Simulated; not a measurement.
# As4O6ReCe3, PBE: a self-consistent calculation at fixed positions

Program: an electronic-structure code (development build), plane waves with its own PAW datasets. The cell is disordered. It was generated, and needn't be a real material.

## Input

Lengths are in Å, energies in eV and positions fractional. Keys for the starting density, mixing and convergence are left out.

```yaml
crystal:
  lattice:
    - [7.197208, 1.282431, 0.780903]
    - [0.343282, 6.239873, -1.300875]
    - [-0.471565, -0.085047, 6.404543]
  atoms:
    - { symbol: As, position: [0.573161, 0.80553, 0.083365] }
    - { symbol: As, position: [0.294241, 0.137397, 0.329621] }
    - { symbol: As, position: [0.387845, 0.82957, 0.750098] }
    - { symbol: As, position: [0.144194, 0.790108, 0.3816] }
    - { symbol: O, position: [0.444551, 0.81695, 0.404142] }
    - { symbol: O, position: [0.782631, 0.60298, 0.255548] }
    - { symbol: O, position: [0.865317, 0.865128, 0.239816] }
    - { symbol: O, position: [0.234087, 0.236852, 0.690498] }
    - { symbol: O, position: [0.040351, 0.479828, 0.282876] }
    - { symbol: O, position: [0.270145, 0.377645, 0.978484] }
    - { symbol: Re, position: [0.517583, 0.418385, 0.226696] }
    - { symbol: Ce, position: [0.626381, 0.150601, 0.621792] }
    - { symbol: Ce, position: [0.004378, 0.113041, 0.982726] }
    - { symbol: Ce, position: [0.881295, 0.601426, 0.701483] }
kpoints:
  mp_grid: { grid: [3, 3, 3], shift: [0.5, 0.5, 0.5] }
magnetization:
  spin_polarized: false
scf:
  occupations: { method: fermi_dirac }
  lower_state_search: "off"
hamiltonian:
  pseudopotentials: { kind: paw }
  xc: pbe
basis:
  ecutwfc: 420
```

## Result

- Free energy: -53409.0068 eV per cell, -3814.9291 eV per atom (its zero depends on the PAW datasets)
- Energy extrapolated to zero smearing: -53408.5215 eV per cell
- Valence electrons: 147
- k-points at the start of the run: 14
- Spin: not polarised

Electrons near each atom are the smooth valence density's integral over a sphere (radii in Å: As 1.40, O 0.95, Re 1.40, Ce 1.40). The spheres may overlap, only waves up to 11 Å⁻¹ are summed, and the values aren't ionic charges.

| Atom | Electrons |
|---|---|
| As 1 | 13.86 |
| As 2 | 13.84 |
| As 3 | 13.85 |
| As 4 | 13.70 |
| O 5 | 5.53 |
| O 6 | 5.37 |
| O 7 | 5.42 |
| O 8 | 5.40 |
| O 9 | 5.40 |
| O 10 | 5.33 |
| Re 11 | 13.03 |
| Ce 12 | 9.21 |
| Ce 13 | 9.18 |
| Ce 14 | 9.22 |

Long-wave Fourier components of the smooth valence density, as its integral over the cell times exp(-iG·r), in electrons:

| h k l | d, Å | Re | Im |
|---|---|---|---|
| 1 0 0 | 7.178 | -16.3 | -16.9 |
| 0 0 1 | 6.245 | -5.04 | -24.5 |
| 0 1 0 | 6.083 | 9.18 | 15.2 |
| 1 1 0 | 5.224 | -15.4 | -14.6 |
| 0 1 -1 | 4.970 | -7.97 | -9.49 |
| 1 0 1 | 4.909 | -4.45 | 11.9 |
| 1 0 -1 | 4.536 | -2.23 | 9.61 |
| 1 1 -1 | 4.317 | -9.20 | -6.60 |
| 1 -1 0 | 4.217 | 3.75 | -8.71 |
| 0 1 1 | 3.927 | 0.45 | 4.45 |
| 1 -1 1 | 3.889 | 6.49 | 6.22 |
| 1 1 1 | 3.755 | 4.26 | -8.03 |
| 2 0 0 | 3.589 | 5.33 | 2.45 |
| 2 1 0 | 3.429 | -7.93 | 13.4 |

This state isn't known to be the ground state.
